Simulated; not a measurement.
# F6CoK2Na, r2SCAN: a self-consistent calculation at fixed positions

Program: an electronic-structure code (development build), plane waves with its own PAW datasets. The cell is a known structure type with other elements put in, at an estimated volume. It was generated, and needn't be a real material.

## Input

Lengths are in Å, energies in eV and positions fractional. Keys for the starting density, mixing and convergence are left out.

```yaml
crystal:
  lattice:
    - [0.0, 4.237919, 4.237919]
    - [4.237919, 0.0, 4.237919]
    - [4.237919, 4.237919, 0.0]
  atoms:
    - { symbol: F, position: [0.75, 0.25, 0.25] }
    - { symbol: F, position: [0.25, 0.75, 0.25] }
    - { symbol: F, position: [0.25, 0.75, 0.75] }
    - { symbol: F, position: [0.75, 0.25, 0.75] }
    - { symbol: F, position: [0.25, 0.25, 0.75] }
    - { symbol: F, position: [0.75, 0.75, 0.25] }
    - { symbol: Co, position: [0.0, 0.0, 0.0] }
    - { symbol: K, position: [0.25, 0.25, 0.25] }
    - { symbol: K, position: [0.75, 0.75, 0.75] }
    - { symbol: Na, position: [0.5, 0.5, 0.5] }
kpoints:
  mp_grid: { grid: [4, 4, 4], shift: [0.0, 0.0, 0.0] }
magnetization:
  spin_polarized: false
scf:
  occupations: { method: fermi_dirac }
  lower_state_search: "off"
hamiltonian:
  pseudopotentials: { kind: paw }
  xc: r2scan
basis:
  ecutwfc: 500
```

## Result

- Free energy: -14571.3097 eV per cell, -1457.1310 eV per atom (its zero depends on the PAW datasets)
- Energy extrapolated to zero smearing: -14571.3093 eV per cell
- Valence electrons: 86
- k-points at the start of the run: 8
- Spin: not polarised

Electrons near each atom are the smooth valence density's integral over a sphere (radii in Å: F 0.96, Co 1.39, K 1.40, Na 1.40). The spheres may overlap, only waves up to 11 Å⁻¹ are summed, and the values aren't ionic charges.

| Atom | Electrons |
|---|---|
| F 1 | 6.66 |
| F 2 | 6.66 |
| F 3 | 6.66 |
| F 4 | 6.66 |
| F 5 | 6.66 |
| F 6 | 6.66 |
| Co 7 | 16.02 |
| K 8 | 7.80 |
| K 9 | 7.80 |
| Na 10 | 8.82 |

Long-wave Fourier components of the smooth valence density, as its integral over the cell times exp(-iG·r), in electrons:

| h k l | d, Å | Re | Im |
|---|---|---|---|
| 0 0 1 | 4.894 | 6.83 | 0.00 |
| 0 1 0 | 4.894 | 6.83 | 0.00 |
| 1 0 0 | 4.894 | 6.83 | 0.00 |
| 1 1 1 | 4.894 | 6.83 | 0.00 |
| 0 1 1 | 4.238 | 21.2 | 0.00 |
| 1 0 1 | 4.238 | 21.2 | 0.00 |
| 1 1 0 | 4.238 | 21.2 | 0.00 |
| 1 2 1 | 2.997 | 18.0 | 0.00 |
| 2 1 1 | 2.997 | 18.0 | 0.00 |
| 0 1 -1 | 2.997 | 18.0 | 0.00 |
| 1 0 -1 | 2.997 | 18.0 | 0.00 |
| 1 1 2 | 2.997 | 18.0 | 0.00 |
| 1 -1 0 | 2.997 | 18.0 | 0.00 |
| 1 2 2 | 2.556 | 5.09 | 0.00 |

This state isn't known to be the ground state.
